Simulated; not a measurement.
# Bi8Ti4, r2SCAN: a self-consistent calculation at fixed positions

Program: an electronic-structure code (development build), plane waves with its own PAW datasets. The cell is a slab in vacuum. It was generated, and needn't be a real material.

## Input

Lengths are in Å, energies in eV and positions fractional. Keys for the starting density, mixing and convergence are left out.

```yaml
crystal:
  lattice:
    - [9.997734, 0.0, 0.0]
    - [-0.648708, 5.875008, 0.0]
    - [0.0, 0.0, 20.94614376]
  atoms:
    - { symbol: Bi, position: [0.062771, 0.55213, 0.53691979] }
    - { symbol: Bi, position: [0.316105, 0.610767, 0.5702617] }
    - { symbol: Bi, position: [0.895918, 0.764426, 0.40984041] }
    - { symbol: Bi, position: [0.479466, 0.188832, 0.59419738] }
    - { symbol: Bi, position: [0.213091, 0.085971, 0.49212193] }
    - { symbol: Bi, position: [0.241997, 0.576916, 0.41702413] }
    - { symbol: Bi, position: [0.702497, 0.234393, 0.44424913] }
    - { symbol: Bi, position: [0.70319, 0.723992, 0.52783188] }
    - { symbol: Ti, position: [0.978357, 0.334213, 0.40580262] }
    - { symbol: Ti, position: [0.468163, 0.448343, 0.48923984] }
    - { symbol: Ti, position: [0.946271, 0.103293, 0.52215302] }
    - { symbol: Ti, position: [0.510066, 0.899589, 0.47270367] }
kpoints:
  mp_grid: { grid: [2, 3, 1], shift: [0.5, 0.5, 0.0] }
magnetization:
  spin_polarized: false
scf:
  occupations: { method: fermi_dirac, width: 0.0105 }
  lower_state_search: "off"
hamiltonian:
  pseudopotentials: { kind: paw }
  xc: r2scan
efield:
  axis: 3
  dipole_correction: true
basis:
  ecutwfc: 500
```

## Result

- Free energy: -109298.7633 eV per cell, -9108.2303 eV per atom (its zero depends on the PAW datasets)
- Energy extrapolated to zero smearing: -109298.7611 eV per cell
- Valence electrons: 168
- k-points at the start of the run: 3
- Spin: not polarised

Electrons near each atom are the smooth valence density's integral over a sphere (radii in Å: Bi 1.40, Ti 1.40). The spheres may overlap, only waves up to 11 Å⁻¹ are summed, and the values aren't ionic charges.

| Atom | Electrons |
|---|---|
| Bi 1 | 13.04 |
| Bi 2 | 13.08 |
| Bi 3 | 12.88 |
| Bi 4 | 12.86 |
| Bi 5 | 12.90 |
| Bi 6 | 12.92 |
| Bi 7 | 13.00 |
| Bi 8 | 12.99 |
| Ti 9 | 10.70 |
| Ti 10 | 11.07 |
| Ti 11 | 10.70 |
| Ti 12 | 10.88 |

Long-wave Fourier components of the smooth valence density, as the integral over the cell of the density times exp(-iG·r), in electrons:

| h k l | d, Å | Re | Im |
|---|---|---|---|
| 0 0 1 | 20.946 | -153 | -8.33 |
| 0 0 2 | 10.473 | 115 | 13.1 |
| 1 0 0 | 9.937 | -0.40 | -8.51 |
| 1 0 1 | 8.978 | 8.30 | -7.40 |
| 1 0 -1 | 8.978 | -6.08 | 22.4 |
| 1 0 2 | 7.209 | -14.9 | 17.3 |
| 1 0 -2 | 7.209 | 9.07 | -26.9 |
| 0 0 3 | 6.982 | -67.4 | -12.6 |
| 0 1 0 | 5.875 | -15.1 | -0.04 |
| 1 0 3 | 5.713 | 18.2 | -16.5 |
| 1 0 -3 | 5.713 | -7.94 | 19.5 |
| 0 1 1 | 5.657 | 14.3 | 2.31 |
| 0 1 -1 | 5.657 | 10.9 | -2.87 |
| 1 -1 0 | 5.319 | -6.10 | 13.9 |

This state isn't known to be the ground state.
